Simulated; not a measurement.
# Ho3Tl3Ge3, r2SCAN: a self-consistent calculation at fixed positions

Program: an electronic-structure code (development build), plane waves with its own PAW datasets. The cell is a known structure type with other elements put in, at an estimated volume. It was generated, and needn't be a real material.

## Input

Lengths are in Å, energies in eV and positions fractional. Keys for the starting density, mixing and convergence are left out.

```yaml
crystal:
  lattice:
    - [7.47409, 0.0, 0.0]
    - [-3.737045, 6.472753, 0.0]
    - [0.0, 0.0, 4.415559]
  atoms:
    - { symbol: Ho, position: [0.5828, 0.0, 0.0] }
    - { symbol: Ho, position: [0.4172, 0.4172, 0.0] }
    - { symbol: Ho, position: [0.0, 0.5828, 0.0] }
    - { symbol: Tl, position: [0.3333, 0.6667, 0.5] }
    - { symbol: Tl, position: [0.6667, 0.3333, 0.5] }
    - { symbol: Tl, position: [0.0, 0.0, 0.0] }
    - { symbol: Ge, position: [0.2459, 0.0, 0.5] }
    - { symbol: Ge, position: [0.7541, 0.7541, 0.5] }
    - { symbol: Ge, position: [0.0, 0.2459, 0.5] }
kpoints:
  mp_grid: { grid: [3, 3, 4], shift: [0.0, 0.0, 0.5] }
magnetization:
  spin_polarized: false
scf:
  occupations: { method: fermi_dirac }
  lower_state_search: standard
hamiltonian:
  pseudopotentials: { kind: paw }
  xc: r2scan
basis:
  ecutwfc: 500
```

## Result

- Free energy: -81270.3721 eV per cell, -9030.0413 eV per atom (its zero depends on the PAW datasets)
- Energy extrapolated to zero smearing: -81269.7668 eV per cell
- Valence electrons: 144
- k-points at the start of the run: 18 (the crystal's symmetry wasn't imposed)
- Spin: not polarised

Electrons near each atom are the smooth valence density's integral over a sphere (radii in Å: Ho 1.40, Tl 1.40, Ge 1.40). The spheres may overlap, only waves up to 11 Å⁻¹ are summed, and the values aren't ionic charges.

| Atom | Electrons |
|---|---|
| Ho 1 | 18.89 |
| Ho 2 | 18.88 |
| Ho 3 | 18.89 |
| Tl 4 | 11.55 |
| Tl 5 | 11.55 |
| Tl 6 | 11.48 |
| Ge 7 | 12.85 |
| Ge 8 | 12.85 |
| Ge 9 | 12.85 |

Long-wave Fourier components of the smooth valence density, as its integral over the cell times exp(-iG·r), in electrons:

| h k l | d, Å | Re | Im |
|---|---|---|---|
| 0 1 0 | 6.473 | -0.39 | 0.00 |
| 1 0 0 | 6.473 | -0.39 | 0.00 |
| 1 -1 0 | 6.473 | -0.41 | 0.00 |
| 0 0 1 | 4.416 | 5.66 | 0.00 |
| 1 1 0 | 3.737 | -3.57 | 7.48 |
| 1 -2 0 | 3.737 | -3.57 | 7.48 |
| 2 -1 0 | 3.737 | -3.57 | -7.48 |
| 0 1 1 | 3.648 | -5.84 | 0.00 |
| 0 1 -1 | 3.648 | -5.84 | 0.00 |
| 1 0 1 | 3.648 | -5.84 | 0.00 |
| 1 0 -1 | 3.648 | -5.84 | 0.00 |
| 1 -1 1 | 3.648 | -5.83 | 0.00 |
| 1 -1 -1 | 3.648 | -5.83 | 0.00 |
| 0 2 0 | 3.236 | 18.4 | 0.00 |

This state isn't known to be the ground state.
